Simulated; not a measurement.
# Tl4S4, PBE: a self-consistent calculation at fixed positions

Program: an electronic-structure code (development build), plane waves with its own PAW datasets. The cell is strained, with displaced atoms. It was generated, and needn't be a real material.

## Input

Lengths are in Å, energies in eV and positions fractional. Keys for the starting density, mixing and convergence are left out.

```yaml
crystal:
  lattice:
    - [-3.857552, 3.830055, 3.445115]
    - [3.787404, -3.913167, 3.459959]
    - [3.815599, 3.871214, -3.540279]
  atoms:
    - { symbol: Tl, position: [0.740463, 0.249603, 0.501845] }
    - { symbol: Tl, position: [0.251462, 0.742653, 0.513889] }
    - { symbol: Tl, position: [0.257886, 0.256287, 0.010603] }
    - { symbol: Tl, position: [0.748181, 0.755458, 0.0056] }
    - { symbol: S, position: [0.679739, 0.169338, 0.852219] }
    - { symbol: S, position: [0.180465, 0.32949, 0.500103] }
    - { symbol: S, position: [0.30975, 0.817963, 0.135046] }
    - { symbol: S, position: [0.817816, 0.695122, 0.513832] }
kpoints:
  mp_grid: { grid: [4, 4, 4], shift: [0.0, 0.0, 0.5] }
magnetization:
  spin_polarized: false
scf:
  occupations: { method: fermi_dirac }
  lower_state_search: "off"
hamiltonian:
  pseudopotentials: { kind: paw }
  xc: pbe
basis:
  ecutwfc: 420
```

## Result

- Free energy: -49386.2030 eV per cell, -6173.2754 eV per atom (its zero depends on the PAW datasets)
- Energy extrapolated to zero smearing: -49386.1963 eV per cell
- Valence electrons: 76
- k-points at the start of the run: 32
- Spin: not polarised

Electrons near each atom are the smooth valence density's integral over a sphere (radii in Å: Tl 1.40, S 1.32). The spheres may overlap, only waves up to 11 Å⁻¹ are summed, and the values aren't ionic charges.

| Atom | Electrons |
|---|---|
| Tl 1 | 11.27 |
| Tl 2 | 11.31 |
| Tl 3 | 11.16 |
| Tl 4 | 11.16 |
| S 5 | 5.23 |
| S 6 | 5.23 |
| S 7 | 5.18 |
| S 8 | 5.16 |

Long-wave Fourier components of the smooth valence density, as its integral over the cell times exp(-iG·r), in electrons:

| h k l | d, Å | Re | Im |
|---|---|---|---|
| 1 -1 0 | 5.440 | -3.11 | 0.91 |
| 0 0 1 | 5.379 | -3.33 | 0.60 |
| 0 1 -1 | 5.203 | 1.83 | -0.05 |
| 1 0 -1 | 5.164 | 0.40 | -0.24 |
| 1 0 0 | 5.078 | -1.13 | -0.11 |
| 0 1 0 | 5.058 | -0.12 | 0.47 |
| 1 -1 1 | 3.850 | 24.7 | -1.72 |
| 1 -1 -1 | 3.801 | 24.8 | 1.59 |
| 1 1 -1 | 3.451 | -18.2 | -1.44 |
| 0 1 -2 | 3.102 | -9.08 | 0.04 |
| 1 -2 1 | 3.102 | 6.30 | 0.74 |
| 1 0 -2 | 3.081 | 7.82 | -0.02 |
| 2 -1 -1 | 3.077 | -9.32 | -0.74 |
| 2 -1 0 | 3.071 | 7.59 | 0.54 |

This state isn't known to be the ground state.
